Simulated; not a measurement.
# CdSbS4Li2, a composed functional: a self-consistent calculation at fixed positions

Program: an electronic-structure code (development build), plane waves with its own PAW datasets. The cell is a known structure type with other elements put in, at an estimated volume, with no exact symmetry. It was generated, and needn't be a real material.

## Input

Lengths are in Å, energies in eV and positions fractional. Keys for the starting density, mixing and convergence are left out.

```yaml
crystal:
  lattice:
    - [-3.39576131, 3.2983756, 4.18783618]
    - [3.17995527, -3.28173436, 3.99246761]
    - [3.46680498, 3.35277803, -4.17384864]
  atoms:
    - { symbol: Cd, position: [0.00076, 0.991746, 0.996907] }
    - { symbol: Sb, position: [0.498104, 0.496672, 0.998787] }
    - { symbol: S, position: [0.461063, 0.463451, 0.600162] }
    - { symbol: S, position: [0.53071, 0.1372, 0.007136] }
    - { symbol: S, position: [0.856737, 0.86537, 0.399634] }
    - { symbol: S, position: [0.137331, 0.537626, 0.004491] }
    - { symbol: Li, position: [0.75295, 0.252881, 0.503445] }
    - { symbol: Li, position: [0.247235, 0.745803, 0.496107] }
kpoints:
  mp_grid: { grid: [4, 4, 4], shift: [0.5, 0.5, 0.0] }
magnetization:
  spin_polarized: false
scf:
  occupations: { method: fermi_dirac }
  lower_state_search: "off"
hamiltonian:
  pseudopotentials: { kind: paw }
  xc: { exchange: r2scan, correlation: pbesol }
basis:
  ecutwfc: 500
```

## Result

- Free energy: -18836.0801 eV per cell, -2354.5100 eV per atom (its zero depends on the PAW datasets)
- Energy extrapolated to zero smearing: -18836.0499 eV per cell
- Valence electrons: 65
- k-points at the start of the run: 32
- Spin: not polarised

Electrons near each atom are the smooth valence density's integral over a sphere (radii in Å: Cd 1.40, Sb 1.40, S 1.32, Li 1.40). The spheres may overlap, only waves up to 11 Å⁻¹ are summed, and the values aren't ionic charges.

| Atom | Electrons |
|---|---|
| Cd 1 | 18.48 |
| Sb 2 | 13.39 |
| S 3 | 5.37 |
| S 4 | 5.46 |
| S 5 | 5.43 |
| S 6 | 5.39 |
| Li 7 | 2.72 |
| Li 8 | 2.68 |

Long-wave Fourier components of the smooth valence density, as its integral over the cell times exp(-iG·r), in electrons:

| h k l | d, Å | Re | Im |
|---|---|---|---|
| 1 0 -1 | 5.293 | 2.25 | -0.91 |
| 1 0 0 | 5.170 | 2.16 | -0.33 |
| 0 1 -1 | 5.145 | 2.36 | 0.48 |
| 0 1 0 | 5.022 | 2.23 | 0.61 |
| 0 0 1 | 4.750 | 25.4 | 0.07 |
| 1 -1 0 | 4.648 | 25.3 | -0.86 |
| 1 1 -1 | 4.086 | 14.9 | 0.43 |
| 1 -1 1 | 3.325 | 17.7 | -0.71 |
| 1 -1 -1 | 3.319 | 17.6 | -1.72 |
| 1 1 -2 | 3.152 | 25.7 | 9.48 |
| 2 0 -1 | 3.133 | 26.6 | -9.37 |
| 1 1 0 | 3.045 | 25.5 | 9.77 |
| 0 2 -1 | 3.008 | 25.5 | -7.13 |
| 1 0 -2 | 2.856 | 5.88 | -5.49 |

This state isn't known to be the ground state.
